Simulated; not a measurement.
# K4F10Sb2, a composed functional: a self-consistent calculation at fixed positions

Program: an electronic-structure code (development build), plane waves with its own PAW datasets. The cell is a slab in vacuum. It was generated, and needn't be a real material.

## Input

Lengths are in Å, energies in eV and positions fractional. Keys for the starting density, mixing and convergence are left out.

```yaml
crystal:
  lattice:
    - [7.469007, 0.0, 0.0]
    - [2.496856, -5.617191, 0.0]
    - [0.0, 0.0, 17.745579]
  atoms:
    - { symbol: K, position: [0.525165, 0.745341, 0.32377] }
    - { symbol: K, position: [0.505466, 0.24837, 0.140634] }
    - { symbol: F, position: [0.764902, 0.350932, 0.040966] }
    - { symbol: F, position: [0.257345, 0.637455, 0.220567] }
    - { symbol: F, position: [0.237667, 0.12628, 0.062315] }
    - { symbol: F, position: [0.773093, 0.891829, 0.244869] }
    - { symbol: F, position: [0.24044, 0.640795, 0.068563] }
    - { symbol: F, position: [0.782651, 0.329514, 0.244981] }
    - { symbol: F, position: [0.78482, 0.884957, 0.038693] }
    - { symbol: F, position: [0.245776, 0.09388, 0.214147] }
    - { symbol: F, position: [0.551873, 0.218507, 0.323455] }
    - { symbol: F, position: [0.473417, 0.766995, 0.142396] }
    - { symbol: K, position: [0.866698, 0.5711, 0.142426] }
    - { symbol: K, position: [0.161244, 0.414135, 0.317876] }
    - { symbol: Sb, position: [0.854285, 0.060731, 0.324149] }
    - { symbol: Sb, position: [0.175187, 0.916355, 0.138813] }
kpoints:
  mp_grid: { grid: [3, 3, 1], shift: [0.0, 0.5, 0.0] }
magnetization:
  spin_polarized: false
scf:
  occupations: { method: cold, width: 0.1515 }
  lower_state_search: "off"
hamiltonian:
  pseudopotentials: { kind: paw }
  xc:
    exchange: { pbe: { weight: 1.0, kappa: 1.115, mu: 0.2143 } }
    correlation: pbe
basis:
  ecutwfc: 420
```

## Result

- Free energy: -27218.1162 eV per cell, -1701.1323 eV per atom (its zero depends on the PAW datasets)
- Energy extrapolated to zero smearing: -27218.1401 eV per cell
- Valence electrons: 136
- k-points at the start of the run: 5
- Spin: not polarised

Electrons near each atom are the smooth valence density's integral over a sphere (radii in Å: K 1.40, F 0.96, Sb 1.40). The spheres may overlap, only waves up to 11 Å⁻¹ are summed, and the values aren't ionic charges.

| Atom | Electrons |
|---|---|
| K 1 | 7.80 |
| K 2 | 7.82 |
| F 3 | 6.49 |
| F 4 | 6.72 |
| F 5 | 6.66 |
| F 6 | 6.72 |
| F 7 | 6.68 |
| F 8 | 6.69 |
| F 9 | 6.48 |
| F 10 | 6.78 |
| F 11 | 6.70 |
| F 12 | 6.72 |
| K 13 | 7.87 |
| K 14 | 7.85 |
| Sb 15 | 13.13 |
| Sb 16 | 13.39 |

Long-wave Fourier components of the smooth valence density, as the integral over the cell of the density times exp(-iG·r), in electrons:

| h k l | d, Å | Re | Im |
|---|---|---|---|
| 0 0 1 | 17.746 | 37.8 | -102 |
| 0 0 2 | 8.873 | -34.6 | -30.1 |
| 1 0 0 | 6.825 | -0.01 | 0.32 |
| 1 0 1 | 6.370 | 1.02 | -8.15 |
| 1 0 -1 | 6.370 | 2.55 | -10.8 |
| 0 0 3 | 5.915 | 8.67 | -6.39 |
| 0 1 0 | 5.617 | 15.8 | 0.16 |
| 1 1 0 | 5.593 | 13.8 | 1.04 |
| 1 0 2 | 5.410 | -17.6 | -1.07 |
| 1 0 -2 | 5.410 | 22.1 | -0.81 |
| 0 1 1 | 5.355 | 1.68 | -4.17 |
| 0 1 -1 | 5.355 | 2.50 | 20.3 |
| 1 1 1 | 5.334 | 4.44 | -19.7 |
| 1 1 -1 | 5.334 | 1.49 | 1.69 |

This state isn't known to be the ground state.
